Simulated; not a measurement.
# NbS2, PBE with spin-orbit coupling: a self-consistent calculation at fixed positions

Program: an electronic-structure code (development build), plane waves with its own PAW datasets. The cell is a known structure type with other elements put in, then strained and with its atoms displaced. It was generated, and needn't be a real material.

## Input

Lengths are in Å, energies in eV and positions fractional. Keys for the starting density, mixing and convergence are left out.

```yaml
crystal:
  lattice:
    - [3.40987, -0.009682, -0.071116]
    - [-1.71332, 2.821742, 0.071057]
    - [-1.837456, 1.018582, 5.932387]
  atoms:
    - { symbol: Nb, position: [0.43872, 0.730102, 0.985162], spin: 1, spin_axis: [-0.29197, 0.16185, 0.94264] }
    - { symbol: S, position: [0.642534, 0.49088, 0.703092] }
    - { symbol: S, position: [0.769239, 0.208485, 0.269821] }
kpoints:
  mp_grid: { grid: [6, 6, 3], shift: [0.5, 0.5, 0.0] }
magnetization:
  noncollinear: true
  spin_orbit: true
scf:
  occupations: { method: cold, width: 0.2373 }
hamiltonian:
  pseudopotentials: { kind: paw_fr }
  xc: pbe
basis:
  ecutwfc: 420
```

## Result

- Free energy: -6360.0635 eV per cell, -2120.0212 eV per atom (its zero depends on the PAW datasets)
- Energy extrapolated to zero smearing: -6360.0612 eV per cell
- Valence electrons: 25
- k-points at the start of the run: 108
- Spin: spinor wavefunctions, with every site's spin moment under 0.01 μB

Electrons near each atom are the smooth valence density's integral over a sphere (radii in Å: Nb 1.40, S 1.32). The spheres may overlap, only waves up to 11 Å⁻¹ are summed, and the values aren't ionic charges.

| Atom | Electrons |
|---|---|
| Nb 1 | 11.37 |
| S 2 | 5.35 |
| S 3 | 5.36 |

Long-wave Fourier components of the smooth valence density, as the integral over the cell of the density times exp(-iG·r), in electrons:

| h k l | d, Å | Re | Im |
|---|---|---|---|
| 0 0 1 | 5.880 | 8.60 | 0.83 |
| 0 0 2 | 2.940 | 1.85 | 0.42 |
| 1 -1 -1 | 2.906 | -4.07 | 3.24 |
| 1 0 0 | 2.860 | -7.14 | 1.88 |
| 1 0 -1 | 2.782 | -6.11 | -0.88 |
| 0 1 0 | 2.770 | -2.43 | 3.76 |
| 1 -1 0 | 2.733 | -2.35 | 4.80 |
| 0 1 1 | 2.703 | -2.65 | 3.47 |
| 1 -1 -2 | 2.494 | 1.24 | 6.78 |
| 1 0 1 | 2.402 | -3.87 | -3.91 |
| 0 1 -1 | 2.347 | 1.55 | 6.85 |
| 1 0 -2 | 2.271 | -4.27 | -3.58 |
| 0 1 2 | 2.228 | -0.43 | 6.18 |
| 1 -1 1 | 2.197 | -0.24 | 6.06 |

This state isn't known to be the ground state.
